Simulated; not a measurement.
# O3TiLa, PBE +U with spin-orbit coupling: a self-consistent calculation at fixed positions

Program: an electronic-structure code (development build), plane waves with its own PAW datasets. The cell is strained, with displaced atoms. It was generated, and needn't be a real material.

## Input

Lengths are in Å, energies in eV and positions fractional. Keys for the starting density, mixing and convergence are left out.

```yaml
crystal:
  lattice:
    - [4.124257, -0.076108, 0.067545]
    - [-0.076108, 3.957615, 0.018121]
    - [0.067545, 0.018121, 3.885664]
  atoms:
    - { symbol: O, position: [0.479456, 0.531938, 0.961824] }
    - { symbol: O, position: [0.030167, 0.529569, 0.523472] }
    - { symbol: O, position: [0.474525, 0.066549, 0.458927] }
    - { symbol: Ti, position: [0.457069, 0.549916, 0.46443] }
    - { symbol: La, position: [0.006174, 0.953127, 0.975544] }
kpoints:
  mp_grid: { grid: [5, 5, 5], shift: [0.0, 0.0, 0.0] }
magnetization:
  noncollinear: true
  spin_orbit: true
scf:
  occupations: { method: fermi_dirac }
hamiltonian:
  pseudopotentials: { kind: paw_fr }
  xc: pbe
  hubbard:
    projectors: all-electron-ortho-atomic
    sites: [{ species: La, l: f, u_eff: 2.17 }]
basis:
  ecutwfc: 420
```

## Result

- Free energy: -10464.6474 eV per cell, -2092.9295 eV per atom (its zero depends on the PAW datasets)
- Energy extrapolated to zero smearing: -10464.6045 eV per cell
- Valence electrons: 41
- k-points at the start of the run: 63
- Spin: spinor wavefunctions, with every site's spin moment under 0.01 μB

Electrons near each atom are the smooth valence density's integral over a sphere (radii in Å: O 0.95, Ti 1.40, La 1.40). The spheres may overlap, only waves up to 11 Å⁻¹ are summed, and the values aren't ionic charges.

| Atom | Electrons |
|---|---|
| O 1 | 5.75 |
| O 2 | 5.77 |
| O 3 | 5.72 |
| Ti 4 | 12.36 |
| La 5 | 8.16 |

Eigenvalues of the Hubbard occupation matrices (spin and orbital together):

- La 5 4f: 0.01 0.01 0.01 0.01 0.01 0.01 0.02 0.02 0.02 0.02 0.02 0.02 0.03 0.03

Long-wave Fourier components of the smooth valence density, as the integral over the cell of the density times exp(-iG·r), in electrons:

| h k l | d, Å | Re | Im |
|---|---|---|---|
| 1 0 0 | 4.120 | -7.72 | -5.13 |
| 0 1 0 | 3.955 | -8.08 | 4.32 |
| 0 0 1 | 3.884 | -7.79 | -0.37 |
| 1 -1 0 | 2.909 | 5.55 | 1.69 |
| 1 0 1 | 2.875 | 5.65 | 5.44 |
| 1 1 0 | 2.801 | 6.45 | 3.01 |
| 0 1 1 | 2.785 | 5.50 | 0.02 |
| 1 0 -1 | 2.779 | 5.98 | -0.11 |
| 0 1 -1 | 2.757 | 6.30 | 1.37 |
| 1 -1 1 | 2.347 | 7.60 | -0.48 |
| 1 -1 -1 | 2.310 | 7.33 | -1.10 |
| 1 1 1 | 2.305 | 6.81 | -1.35 |
| 1 1 -1 | 2.240 | 6.56 | -1.95 |
| 2 0 0 | 2.060 | 14.9 | 3.07 |

This state isn't known to be the ground state.
